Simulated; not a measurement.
# O6Sr2CuTe, a composed functional: a self-consistent calculation at fixed positions

Program: an electronic-structure code (development build), plane waves with its own PAW datasets. The cell is disordered. It was generated, and needn't be a real material.

## Input

Lengths are in Å, energies in eV and positions fractional. Keys for the starting density, mixing and convergence are left out.

```yaml
crystal:
  lattice:
    - [5.802325, -0.203085, -0.403085]
    - [-0.243525, 4.527807, -0.269051]
    - [-0.582763, 0.914518, 5.179329]
  atoms:
    - { symbol: O, position: [0.58474, 0.235044, 0.232716] }
    - { symbol: O, position: [0.517145, 0.813613, 0.911316] }
    - { symbol: O, position: [0.689122, 0.42616, 0.813159] }
    - { symbol: O, position: [0.485206, 0.057731, 0.501732] }
    - { symbol: O, position: [0.318269, 0.953004, 0.054521] }
    - { symbol: O, position: [0.313756, 0.064582, 0.731202] }
    - { symbol: Sr, position: [0.022038, 0.095244, 0.301266] }
    - { symbol: Sr, position: [0.131582, 0.538313, 0.77759] }
    - { symbol: Cu, position: [0.808638, 0.006339, 0.764769] }
    - { symbol: Te, position: [0.58797, 0.690523, 0.326385] }
kpoints:
  mp_grid: { grid: [3, 4, 4], shift: [0.0, 0.5, 0.5] }
magnetization:
  spin_polarized: false
scf:
  occupations: { method: cold, width: 0.0209 }
  lower_state_search: "off"
hamiltonian:
  pseudopotentials: { kind: paw }
  xc: { exchange: r2scan, correlation: pbe }
basis:
  ecutwfc: 500
```

## Result

- Free energy: -24128.8244 eV per cell, -2412.8824 eV per atom (its zero depends on the PAW datasets)
- Energy extrapolated to zero smearing: -24128.8243 eV per cell
- Valence electrons: 91
- k-points at the start of the run: 24
- Spin: not polarised

Electrons near each atom are the smooth valence density's integral over a sphere (radii in Å: O 0.95, Sr 1.40, Cu 1.40, Te 1.40). The spheres may overlap, only waves up to 11 Å⁻¹ are summed, and the values aren't ionic charges.

| Atom | Electrons |
|---|---|
| O 1 | 5.56 |
| O 2 | 5.60 |
| O 3 | 5.47 |
| O 4 | 5.60 |
| O 5 | 5.61 |
| O 6 | 5.57 |
| Sr 7 | 8.16 |
| Sr 8 | 8.13 |
| Cu 9 | 18.58 |
| Te 10 | 14.09 |

Long-wave Fourier components of the smooth valence density, as its integral over the cell times exp(-iG·r), in electrons:

| h k l | d, Å | Re | Im |
|---|---|---|---|
| 1 0 0 | 5.709 | -14.7 | 14.7 |
| 0 0 1 | 5.172 | 1.03 | 12.3 |
| 0 1 0 | 4.500 | 23.7 | 3.20 |
| 1 0 -1 | 4.219 | 6.69 | -14.4 |
| 1 -1 0 | 3.649 | 2.16 | 11.9 |
| 0 1 1 | 3.590 | 2.55 | 10.7 |
| 1 0 1 | 3.537 | -3.83 | 8.52 |
| 1 1 0 | 3.430 | 0.79 | -4.64 |
| 1 -1 -1 | 3.307 | 1.97 | 7.22 |
| 0 1 -1 | 3.228 | -2.23 | -6.52 |
| 1 1 -1 | 2.890 | 21.2 | -0.71 |
| 2 0 0 | 2.855 | -1.49 | -4.14 |
| 1 1 1 | 2.828 | -13.7 | -2.45 |
| 1 -1 1 | 2.736 | -12.5 | -6.77 |

This state isn't known to be the ground state.
